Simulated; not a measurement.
# Ho4Ge8Ir4, PBE: a self-consistent calculation at fixed positions

Program: an electronic-structure code (development build), plane waves with its own PAW datasets. The cell is a slab in vacuum. It was generated, and needn't be a real material.

## Input

Lengths are in Å, energies in eV and positions fractional. Keys for the starting density, mixing and convergence are left out.

```yaml
crystal:
  lattice:
    - [9.648295, 0.0, 0.0]
    - [-2.448633, 8.720844, 0.0]
    - [0.0, 0.0, 12.00727]
  atoms:
    - { symbol: Ho, position: [0.226643, 0.96816, 0.046156] }
    - { symbol: Ho, position: [0.583775, 0.87328, 0.185396] }
    - { symbol: Ge, position: [0.943413, 0.059559, 0.162711] }
    - { symbol: Ge, position: [0.858237, 0.787258, 0.064112] }
    - { symbol: Ge, position: [0.563085, 0.142088, 0.009537] }
    - { symbol: Ge, position: [0.243298, 0.690521, 0.21223] }
    - { symbol: Ho, position: [0.512003, 0.268054, 0.245283] }
    - { symbol: Ho, position: [0.041578, 0.375746, 0.274891] }
    - { symbol: Ge, position: [0.563921, 0.52067, 0.096267] }
    - { symbol: Ge, position: [0.011166, 0.378945, 0.041789] }
    - { symbol: Ge, position: [0.252114, 0.316433, 0.134516] }
    - { symbol: Ge, position: [0.795966, 0.460772, 0.183851] }
    - { symbol: Ir, position: [0.153589, 0.108236, 0.260258] }
    - { symbol: Ir, position: [0.008006, 0.639462, 0.091192] }
    - { symbol: Ir, position: [0.412009, 0.535217, 0.257724] }
    - { symbol: Ir, position: [0.815443, 0.20766, 0.129216] }
kpoints:
  mp_grid: { grid: [2, 2, 1], shift: [0.0, 0.5, 0.0] }
magnetization:
  spin_polarized: false
scf:
  occupations: { method: fermi_dirac }
  lower_state_search: "off"
hamiltonian:
  pseudopotentials: { kind: paw }
  xc: pbe
basis:
  ecutwfc: 420
```

## Result

- Free energy: -127364.2191 eV per cell, -7960.2637 eV per atom (its zero depends on the PAW datasets)
- Energy extrapolated to zero smearing: -127362.7405 eV per cell
- Valence electrons: 264
- k-points at the start of the run: 2
- Spin: not polarised

Electrons near each atom are the smooth valence density's integral over a sphere (radii in Å: Ho 1.40, Ge 1.40, Ir 1.40). The spheres may overlap, only waves up to 11 Å⁻¹ are summed, and the values aren't ionic charges.

| Atom | Electrons |
|---|---|
| Ho 1 | 18.84 |
| Ho 2 | 18.81 |
| Ge 3 | 13.73 |
| Ge 4 | 13.01 |
| Ge 5 | 12.60 |
| Ge 6 | 12.82 |
| Ho 7 | 18.98 |
| Ho 8 | 19.05 |
| Ge 9 | 12.82 |
| Ge 10 | 13.09 |
| Ge 11 | 13.04 |
| Ge 12 | 13.08 |
| Ir 13 | 16.00 |
| Ir 14 | 16.09 |
| Ir 15 | 15.94 |
| Ir 16 | 16.35 |

Long-wave Fourier components of the smooth valence density, as the integral over the cell of the density times exp(-iG·r), in electrons:

| h k l | d, Å | Re | Im |
|---|---|---|---|
| 0 0 1 | 12.007 | 123 | -183 |
| 1 0 0 | 9.289 | 16.9 | -10.3 |
| 0 1 0 | 8.721 | -14.7 | -37.6 |
| 1 -1 0 | 7.440 | -4.36 | 2.79 |
| 1 0 1 | 7.347 | 4.71 | 3.69 |
| 1 0 -1 | 7.347 | 27.5 | 17.0 |
| 0 1 1 | 7.056 | -22.9 | 17.1 |
| 0 1 -1 | 7.056 | 37.6 | -25.1 |
| 1 -1 1 | 6.325 | 7.30 | -23.1 |
| 1 -1 -1 | 6.325 | -29.6 | -11.2 |
| 0 0 2 | 6.004 | -47.8 | -111 |
| 1 1 0 | 5.642 | -2.92 | -7.88 |
| 1 1 1 | 5.107 | -15.0 | -4.56 |
| 1 1 -1 | 5.107 | 3.10 | 5.84 |

This state isn't known to be the ground state. Spin polarisation was switched off, and a magnetic state may lie much lower.
